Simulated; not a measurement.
# Nd2Fe2Li2, PBE with spin-orbit coupling: a self-consistent calculation at fixed positions

Program: an electronic-structure code (development build), plane waves with its own PAW datasets. The cell is a known structure type with other elements put in, at an estimated volume. It was generated, and needn't be a real material.

## Input

Lengths are in Å, energies in eV and positions fractional. Keys for the starting density, mixing and convergence are left out.

```yaml
crystal:
  lattice:
    - [3.98064937, 0.0, 0.0]
    - [0.0, 3.98064937, 0.0]
    - [0.0, 0.0, 6.67185125]
  atoms:
    - { symbol: Nd, position: [0.25, 0.25, 0.23626], spin: 3, spin_axis: [-0.69337, -0.65281, 0.30507] }
    - { symbol: Nd, position: [0.75, 0.75, 0.76374], spin: 3, spin_axis: [-0.69337, -0.65281, 0.30507] }
    - { symbol: Fe, position: [0.75, 0.25, 0.0], spin: 4, spin_axis: [-0.69337, -0.65281, 0.30507] }
    - { symbol: Fe, position: [0.25, 0.75, 0.0], spin: 4, spin_axis: [-0.69337, -0.65281, 0.30507] }
    - { symbol: Li, position: [0.25, 0.25, 0.655] }
    - { symbol: Li, position: [0.75, 0.75, 0.345] }
kpoints:
  mp_grid: { grid: [5, 5, 3], shift: [0.5, 0.5, 0.0] }
magnetization:
  noncollinear: true
  spin_orbit: true
scf:
  occupations: { method: methfessel_paxton, width: 0.1522 }
hamiltonian:
  pseudopotentials: { kind: paw_fr }
  xc: pbe
basis:
  ecutwfc: 420
```

## Result

- Free energy: -24044.2936 eV per cell, -4007.3823 eV per atom (its zero depends on the PAW datasets)
- Energy extrapolated to zero smearing: -24044.2974 eV per cell
- Valence electrons: 66
- k-points at the start of the run: 38
- Spin: spinor wavefunctions
- Total spin moment of the cell: about (0.0, 0.0, -5.8) μB

Electrons near each atom are the smooth valence density's integral over a sphere (radii in Å: Nd 1.40, Fe 1.40, Li 1.40). The spheres may overlap, only waves up to 11 Å⁻¹ are summed, and the values aren't ionic charges. The spin moments are the program's own, under a smooth weight round each atom that overlaps its neighbours', so an atom can show some of a neighbour's spin and they needn't add up to the total.

| Atom | Electrons | Spin moment (x, y, z), μB |
|---|---|---|
| Nd 1 | 12.02 | 0.02, 0.02, -2.94 |
| Nd 2 | 12.02 | 0.02, 0.02, -2.94 |
| Fe 3 | 15.98 | -0.01, -0.01, 0.78 |
| Fe 4 | 15.98 | -0.01, -0.01, 0.78 |
| Li 5 | 2.80 | 0.00, 0.00, -0.15 |
| Li 6 | 2.80 | 0.00, 0.00, -0.15 |

Long-wave Fourier components of the smooth valence density, as its integral over the cell times exp(-iG·r), in electrons:

| h k l | d, Å | Re | Im |
|---|---|---|---|
| 0 0 1 | 6.672 | 28.9 | 0.00 |
| 0 1 1 | 3.418 | -12.0 | 0.00 |
| 0 1 -1 | 3.418 | 12.0 | 0.00 |
| 1 0 1 | 3.418 | -12.0 | 0.00 |
| 1 0 -1 | 3.418 | 12.0 | 0.00 |
| 0 0 2 | 3.336 | 8.21 | 0.00 |
| 1 1 0 | 2.815 | 6.47 | 0.00 |
| 1 -1 0 | 2.815 | -6.46 | 0.00 |
| 1 1 1 | 2.593 | 21.8 | 0.00 |
| 1 1 -1 | 2.593 | 21.8 | 0.00 |
| 1 -1 1 | 2.593 | -21.8 | 0.00 |
| 1 -1 -1 | 2.593 | -21.8 | 0.00 |
| 0 1 2 | 2.557 | -4.87 | 0.00 |
| 0 1 -2 | 2.557 | 4.87 | 0.00 |

This state isn't known to be the ground state. An open f shell has many self-consistent states, and a run often ends in a higher one.
